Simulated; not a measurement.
# Mo4S6, PBE with spin-orbit coupling: a self-consistent calculation at fixed positions

Program: an electronic-structure code (development build), plane waves with its own PAW datasets. The cell is strained, with displaced atoms. It was generated, and needn't be a real material.

## Input

Lengths are in Å, energies in eV and positions fractional. Keys for the starting density, mixing and convergence are left out.

```yaml
crystal:
  lattice:
    - [6.116898, -0.030116, 0.07133]
    - [-0.015859, 3.218266, -0.00846]
    - [-1.767206, -0.013047, 8.404084]
  atoms:
    - { symbol: Mo, position: [0.351864, 0.227355, 0.991874] }
    - { symbol: Mo, position: [0.700795, 0.830763, 0.012457] }
    - { symbol: S, position: [0.53072, 0.334823, 0.822486] }
    - { symbol: S, position: [0.509621, 0.713479, 0.198351] }
    - { symbol: S, position: [0.944947, 0.27503, 0.183789] }
    - { symbol: S, position: [0.033866, 0.779109, 0.820614] }
    - { symbol: S, position: [0.742065, 0.236987, 0.52093] }
    - { symbol: S, position: [0.312854, 0.721558, 0.488315] }
    - { symbol: Mo, position: [0.10373, 0.177142, 0.631653] }
    - { symbol: Mo, position: [0.873318, 0.761429, 0.308822] }
kpoints:
  mp_grid: { grid: [3, 6, 2], shift: [0.0, 0.5, 0.5] }
magnetization:
  noncollinear: true
  spin_orbit: true
scf:
  occupations: { method: fermi_dirac }
hamiltonian:
  pseudopotentials: { kind: paw_fr }
  xc: pbe
basis:
  ecutwfc: 420
```

## Result

- Free energy: -25241.3360 eV per cell, -2524.1336 eV per atom (its zero depends on the PAW datasets)
- Energy extrapolated to zero smearing: -25241.2353 eV per cell
- Valence electrons: 92
- k-points at the start of the run: 18
- Spin: spinor wavefunctions, with every site's spin moment under 0.01 μB

Electrons near each atom are the smooth valence density's integral over a sphere (radii in Å: Mo 1.40, S 1.32). The spheres may overlap, only waves up to 11 Å⁻¹ are summed, and the values aren't ionic charges.

| Atom | Electrons |
|---|---|
| Mo 1 | 13.26 |
| Mo 2 | 13.36 |
| S 3 | 6.00 |
| S 4 | 5.88 |
| S 5 | 6.45 |
| S 6 | 5.59 |
| S 7 | 5.41 |
| S 8 | 5.26 |
| Mo 9 | 12.94 |
| Mo 10 | 13.72 |

Long-wave Fourier components of the smooth valence density, as its integral over the cell times exp(-iG·r), in electrons:

| h k l | d, Å | Re | Im |
|---|---|---|---|
| 0 0 1 | 8.424 | 10.1 | -2.92 |
| 1 0 0 | 6.000 | 4.52 | 5.36 |
| 1 0 -1 | 5.409 | -32.0 | 4.22 |
| 1 0 1 | 4.492 | -2.18 | 3.17 |
| 0 0 2 | 4.212 | 8.73 | -3.39 |
| 1 0 -2 | 3.814 | -9.75 | -0.25 |
| 0 1 0 | 3.218 | 7.20 | 0.20 |
| 1 0 2 | 3.170 | -18.0 | -6.59 |
| 2 0 -1 | 3.018 | -16.8 | 1.25 |
| 0 1 -1 | 3.011 | -11.7 | -1.12 |
| 0 1 1 | 3.001 | 15.4 | 2.89 |
| 2 0 0 | 3.000 | -1.56 | 4.17 |
| 1 -1 0 | 2.849 | 18.1 | -0.20 |
| 1 1 0 | 2.824 | -11.7 | 2.37 |

This state isn't known to be the ground state.
